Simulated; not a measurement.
# Sr2Pd4, r2SCAN with spin-orbit coupling: a self-consistent calculation at fixed positions

Program: an electronic-structure code (development build), plane waves with its own PAW datasets. The cell is strained, with displaced atoms. It was generated, and needn't be a real material.

## Input

Lengths are in Å, energies in eV and positions fractional. Keys for the starting density, mixing and convergence are left out.

```yaml
crystal:
  lattice:
    - [-0.180099, 3.713285, 3.815506]
    - [3.809335, -0.192524, 3.827931]
    - [3.803004, 3.719378, -0.186193]
  atoms:
    - { symbol: Sr, position: [0.927301, 0.016381, 0.006173] }
    - { symbol: Sr, position: [0.235847, 0.253642, 0.28394] }
    - { symbol: Pd, position: [0.655697, 0.67049, 0.594162] }
    - { symbol: Pd, position: [0.167858, 0.547886, 0.633133] }
    - { symbol: Pd, position: [0.613063, 0.619291, 0.170647] }
    - { symbol: Pd, position: [0.611611, 0.203189, 0.55063] }
kpoints:
  mp_grid: { grid: [4, 4, 4], shift: [0.0, 0.5, 0.0] }
magnetization:
  noncollinear: true
  spin_orbit: true
scf:
  occupations: { method: fermi_dirac, width: 0.0205 }
hamiltonian:
  pseudopotentials: { kind: paw_fr }
  xc: r2scan
basis:
  ecutwfc: 500
```

## Result

- Free energy: -35016.1135 eV per cell, -5836.0189 eV per atom (its zero depends on the PAW datasets)
- Energy extrapolated to zero smearing: -35016.1120 eV per cell
- Valence electrons: 92
- k-points at the start of the run: 32
- Spin: spinor wavefunctions, with every site's spin moment under 0.01 μB

Electrons near each atom are the smooth valence density's integral over a sphere (radii in Å: Sr 1.40, Pd 1.40). The spheres may overlap, only waves up to 11 Å⁻¹ are summed, and the values aren't ionic charges.

| Atom | Electrons |
|---|---|
| Sr 1 | 8.17 |
| Sr 2 | 8.23 |
| Pd 3 | 17.49 |
| Pd 4 | 17.66 |
| Pd 5 | 17.69 |
| Pd 6 | 17.88 |

Long-wave Fourier components of the smooth valence density, as its integral over the cell times exp(-iG·r), in electrons:

| h k l | d, Å | Re | Im |
|---|---|---|---|
| 0 1 0 | 4.554 | -21.3 | 5.91 |
| 0 0 1 | 4.539 | -23.9 | 4.02 |
| 1 0 0 | 4.530 | -16.8 | 14.9 |
| 1 1 1 | 4.258 | -10.1 | -15.5 |
| 1 1 0 | 3.908 | -2.79 | 1.86 |
| 0 1 1 | 3.890 | 8.37 | 1.43 |
| 1 0 1 | 3.805 | 13.9 | 4.15 |
| 1 0 -1 | 2.823 | 7.13 | -6.57 |
| 0 1 -1 | 2.801 | 10.8 | 6.62 |
| 1 -1 0 | 2.791 | 12.4 | 5.75 |
| 1 2 1 | 2.695 | 8.19 | 15.3 |
| 2 1 1 | 2.657 | 7.71 | 8.89 |
| 1 1 2 | 2.655 | 7.02 | 11.8 |
| 1 1 -1 | 2.405 | 19.2 | -10.3 |

This state isn't known to be the ground state.
